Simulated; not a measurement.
# CuO, PBE +U: a self-consistent calculation at fixed positions

Program: an electronic-structure code (development build), plane waves with its own PAW datasets. The cell is a known structure type with other elements put in, at an estimated volume. It was generated, and needn't be a real material.

## Input

Lengths are in Å, energies in eV and positions fractional. Keys for the starting density, mixing and convergence are left out.

```yaml
crystal:
  lattice:
    - [0.0, 2.15042705, 2.15042705]
    - [2.15042705, 0.0, 2.15042705]
    - [2.15042705, 2.15042705, 0.0]
  atoms:
    - { symbol: Cu, position: [0.0, 0.0, 0.0], spin: 1.0 }
    - { symbol: O, position: [0.5, 0.5, 0.5] }
kpoints:
  mp_grid: { grid: [7, 7, 7], shift: [0.0, 0.0, 0.0] }
magnetization:
  spin_polarized: true
scf:
  occupations: { method: fermi_dirac }
hamiltonian:
  pseudopotentials: { kind: paw }
  xc: pbe
  hubbard:
    projectors: all-electron-ortho-atomic
    sites: [{ species: Cu, l: d, u_eff: 3.83 }]
basis:
  ecutwfc: 420
```

## Result

- Free energy: -7190.0855 eV per cell, -3595.0427 eV per atom (its zero depends on the PAW datasets)
- Energy extrapolated to zero smearing: -7190.0685 eV per cell
- Valence electrons: 25
- k-points at the start of the run: 20
- Spin: collinear
- Total spin moment of the cell: about 0.7 μB

Electrons near each atom are the smooth valence density's integral over a sphere (radii in Å: Cu 1.40, O 0.95). The spheres may overlap, only waves up to 11 Å⁻¹ are summed, and the values aren't ionic charges. The spin moments are the program's own, from other spheres that don't overlap.

| Atom | Electrons | Spin moment, μB |
|---|---|---|
| Cu 1 | 18.62 | 0.38 |
| O 2 | 5.62 | 0.29 |

Eigenvalues of the Hubbard occupation matrices (spin up; spin down):

- Cu 1 3d: 0.97 0.97 1.00 1.00 1.00; 0.80 0.80 1.00 1.00 1.00

Long-wave Fourier components of the smooth valence density, as its integral over the cell times exp(-iG·r), in electrons:

| h k l | d, Å | Re | Im |
|---|---|---|---|
| 0 0 1 | 2.483 | 9.39 | 0.00 |
| 0 1 0 | 2.483 | 9.39 | 0.00 |
| 1 0 0 | 2.483 | 9.39 | 0.00 |
| 1 1 1 | 2.483 | 9.39 | 0.00 |
| 0 1 1 | 2.150 | 15.3 | 0.00 |
| 1 0 1 | 2.150 | 15.3 | 0.00 |
| 1 1 0 | 2.150 | 15.3 | 0.00 |
| 0 1 -1 | 1.521 | 10.6 | 0.00 |
| 1 0 -1 | 1.521 | 10.6 | 0.00 |
| 1 1 2 | 1.521 | 10.6 | 0.00 |
| 1 2 1 | 1.521 | 10.6 | 0.00 |
| 1 -1 0 | 1.521 | 10.6 | 0.00 |
| 2 1 1 | 1.521 | 10.6 | 0.00 |
| 0 1 2 | 1.297 | 5.90 | 0.00 |

This state isn't known to be the ground state.
